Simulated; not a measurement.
# SrF6Cr, PBE: a self-consistent calculation at fixed positions

Program: an electronic-structure code (development build), plane waves with its own PAW datasets. The cell is disordered. It was generated, and needn't be a real material.

## Input

Lengths are in Å, energies in eV and positions fractional. Keys for the starting density, mixing and convergence are left out.

```yaml
crystal:
  lattice:
    - [4.220243, 0.507293, 0.137244]
    - [-0.21314, 4.93628, 0.371821]
    - [-0.219324, 0.305003, 5.033777]
  atoms:
    - { symbol: Sr, position: [0.908374, 0.092837, 0.967191] }
    - { symbol: F, position: [0.408487, 0.189378, 0.612367] }
    - { symbol: F, position: [0.284313, 0.951628, 0.40933] }
    - { symbol: F, position: [0.034675, 0.276996, 0.442493] }
    - { symbol: F, position: [0.22794, 0.647681, 0.261176] }
    - { symbol: F, position: [0.707786, 0.974674, 0.482137] }
    - { symbol: F, position: [0.825454, 0.601467, 0.348664] }
    - { symbol: Cr, position: [0.441707, 0.642447, 0.784293] }
kpoints:
  mp_grid: { grid: [4, 4, 4], shift: [0.0, 0.0, 0.0] }
magnetization:
  spin_polarized: false
scf:
  occupations: { method: methfessel_paxton, width: 0.0252 }
  lower_state_search: "off"
hamiltonian:
  pseudopotentials: { kind: paw }
  xc: pbe
basis:
  ecutwfc: 420
```

## Result

- Free energy: -11754.5540 eV per cell, -1469.3192 eV per atom (its zero depends on the PAW datasets)
- Energy extrapolated to zero smearing: -11754.5537 eV per cell
- Valence electrons: 66
- k-points at the start of the run: 36
- Spin: not polarised

Electrons near each atom are the smooth valence density's integral over a sphere (radii in Å: Sr 1.40, F 0.96, Cr 1.40). The spheres may overlap, only waves up to 11 Å⁻¹ are summed, and the values aren't ionic charges.

| Atom | Electrons |
|---|---|
| Sr 1 | 7.96 |
| F 2 | 6.64 |
| F 3 | 6.64 |
| F 4 | 6.59 |
| F 5 | 6.59 |
| F 6 | 6.64 |
| F 7 | 6.55 |
| Cr 8 | 12.60 |

Long-wave Fourier components of the smooth valence density, as its integral over the cell times exp(-iG·r), in electrons:

| h k l | d, Å | Re | Im |
|---|---|---|---|
| 0 0 1 | 5.000 | -17.5 | -1.06 |
| 0 1 0 | 4.893 | 3.24 | 4.89 |
| 1 0 0 | 4.239 | -3.33 | -5.75 |
| 0 1 1 | 3.765 | -2.11 | 3.67 |
| 1 1 0 | 3.338 | 4.18 | -5.88 |
| 0 1 -1 | 3.279 | -7.93 | 3.45 |
| 1 0 -1 | 3.257 | 1.06 | 17.1 |
| 1 0 1 | 3.210 | 2.06 | -13.0 |
| 1 -1 0 | 3.084 | -0.96 | 11.4 |
| 1 1 1 | 2.888 | 15.6 | 8.42 |
| 1 -1 -1 | 2.747 | 10.9 | -2.76 |
| 1 1 -1 | 2.676 | 14.2 | -4.35 |
| 1 -1 1 | 2.518 | -3.41 | 13.5 |
| 0 0 2 | 2.500 | 0.26 | 13.9 |

This state isn't known to be the ground state.
